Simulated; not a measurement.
# Si5O6Re, r2SCAN: a self-consistent calculation at fixed positions

Program: an electronic-structure code (development build), plane waves with its own PAW datasets. The cell is a known structure type with other elements put in, at an estimated volume. It was generated, and needn't be a real material.

## Input

Lengths are in Å, energies in eV and positions fractional. Keys for the starting density, mixing and convergence are left out.

```yaml
crystal:
  lattice:
    - [2.638556, 4.545976, 0.0]
    - [2.638556, -4.545976, 0.0]
    - [1.811726, 0.0, -4.913548]
  atoms:
    - { symbol: Si, position: [0.6686, 0.3314, 0.0] }
    - { symbol: Si, position: [0.3314, 0.6686, 0.0] }
    - { symbol: Si, position: [0.8238, 0.1762, 0.5] }
    - { symbol: Si, position: [0.1762, 0.8238, 0.5] }
    - { symbol: O, position: [0.6184, 0.9228, 0.2361] }
    - { symbol: O, position: [0.0772, 0.3816, 0.7639] }
    - { symbol: O, position: [0.3816, 0.0772, 0.7639] }
    - { symbol: O, position: [0.9228, 0.6184, 0.2361] }
    - { symbol: O, position: [0.7756, 0.7756, 0.7723] }
    - { symbol: O, position: [0.2244, 0.2244, 0.2277] }
    - { symbol: Si, position: [0.5, 0.5, 0.5] }
    - { symbol: Re, position: [0.0, 0.0, 0.0] }
kpoints:
  mp_grid: { grid: [4, 4, 4], shift: [0.5, 0.5, 0.0] }
magnetization:
  spin_polarized: false
scf:
  occupations: { method: fermi_dirac }
  lower_state_search: "off"
hamiltonian:
  pseudopotentials: { kind: paw }
  xc: r2scan
basis:
  ecutwfc: 500
```

## Result

- Free energy: -17467.9840 eV per cell, -1455.6653 eV per atom (its zero depends on the PAW datasets)
- Energy extrapolated to zero smearing: -17467.8799 eV per cell
- Valence electrons: 71
- k-points at the start of the run: 22
- Spin: not polarised

Electrons near each atom are the smooth valence density's integral over a sphere (radii in Å: Si 1.40, O 0.95, Re 1.40). The spheres may overlap, only waves up to 11 Å⁻¹ are summed, and the values aren't ionic charges.

| Atom | Electrons |
|---|---|
| Si 1 | 3.45 |
| Si 2 | 3.45 |
| Si 3 | 3.37 |
| Si 4 | 3.37 |
| O 5 | 5.80 |
| O 6 | 5.80 |
| O 7 | 5.80 |
| O 8 | 5.80 |
| O 9 | 5.78 |
| O 10 | 5.78 |
| Si 11 | 3.41 |
| Re 12 | 14.94 |

Long-wave Fourier components of the smooth valence density, as its integral over the cell times exp(-iG·r), in electrons:

| h k l | d, Å | Re | Im |
|---|---|---|---|
| 0 0 1 | 4.913 | 12.7 | 0.00 |
| 1 -1 0 | 4.546 | 12.0 | 0.00 |
| 0 1 0 | 4.348 | 11.9 | 0.00 |
| 1 0 0 | 4.348 | 11.9 | 0.00 |
| 0 1 1 | 3.896 | 10.7 | 0.00 |
| 1 0 1 | 3.896 | 10.7 | 0.00 |
| 1 -1 1 | 3.337 | 8.88 | 0.00 |
| 1 -1 -1 | 3.337 | 8.88 | 0.00 |
| 0 1 -1 | 2.854 | 6.14 | 0.00 |
| 1 0 -1 | 2.854 | 6.14 | 0.00 |
| 1 1 1 | 2.602 | 5.70 | 0.00 |
| 1 -2 0 | 2.585 | 5.80 | 0.00 |
| 2 -1 0 | 2.585 | 5.80 | 0.00 |
| 0 1 2 | 2.487 | 3.29 | 0.00 |

This state isn't known to be the ground state.
